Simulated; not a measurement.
# Tb2Te2, a composed functional: a self-consistent calculation at fixed positions

Program: an electronic-structure code (development build), plane waves with its own PAW datasets. The cell is strained, with displaced atoms. It was generated, and needn't be a real material.

## Input

Lengths are in Å, energies in eV and positions fractional. Keys for the starting density, mixing and convergence are left out.

```yaml
crystal:
  lattice:
    - [-3.050849, 0.030671, 2.996328]
    - [2.975917, 0.010707, 2.921396]
    - [-0.019964, 5.941294, 0.041379]
  atoms:
    - { symbol: Tb, position: [0.050909, 0.957466, 0.987928] }
    - { symbol: Tb, position: [0.505446, 0.521947, 0.518528] }
    - { symbol: Te, position: [0.052358, 0.025008, 0.512968] }
    - { symbol: Te, position: [0.492573, 0.42875, 0.982541] }
kpoints:
  mp_grid: { grid: [4, 4, 3], shift: [0.0, 0.0, 0.5] }
magnetization:
  spin_polarized: false
scf:
  occupations: { method: fermi_dirac }
  lower_state_search: "off"
hamiltonian:
  pseudopotentials: { kind: paw }
  xc: { exchange: rpw86, correlation: lyp }
basis:
  ecutwfc: 420
```

## Result

- Free energy: -34049.0691 eV per cell, -8512.2673 eV per atom (its zero depends on the PAW datasets)
- Energy extrapolated to zero smearing: -34048.8167 eV per cell
- Valence electrons: 70
- k-points at the start of the run: 26
- Spin: not polarised

Electrons near each atom are the smooth valence density's integral over a sphere (radii in Å: Tb 1.40, Te 1.40). The spheres may overlap, only waves up to 11 Å⁻¹ are summed, and the values aren't ionic charges.

| Atom | Electrons |
|---|---|
| Tb 1 | 17.08 |
| Tb 2 | 17.06 |
| Te 3 | 14.49 |
| Te 4 | 14.51 |

Long-wave Fourier components of the smooth valence density, as its integral over the cell times exp(-iG·r), in electrons:

| h k l | d, Å | Re | Im |
|---|---|---|---|
| 0 0 1 | 5.941 | 0.03 | 5.78 |
| 1 0 0 | 4.275 | -1.37 | -8.58 |
| 0 1 0 | 4.170 | 0.66 | -1.30 |
| 1 0 1 | 3.494 | 5.03 | -2.49 |
| 1 0 -1 | 3.446 | 3.81 | -0.64 |
| 0 1 1 | 3.421 | 5.25 | -2.01 |
| 0 1 -1 | 3.404 | 4.92 | -0.54 |
| 1 -1 0 | 3.013 | 39.6 | -10.6 |
| 0 0 2 | 2.970 | 41.2 | -0.40 |
| 1 1 0 | 2.958 | 39.4 | -2.52 |
| 1 -1 1 | 2.694 | -1.43 | -5.38 |
| 1 -1 -1 | 2.680 | -3.05 | -12.3 |
| 1 1 1 | 2.663 | 0.26 | 12.6 |
| 1 1 -1 | 2.633 | -0.02 | 5.61 |

This state isn't known to be the ground state.
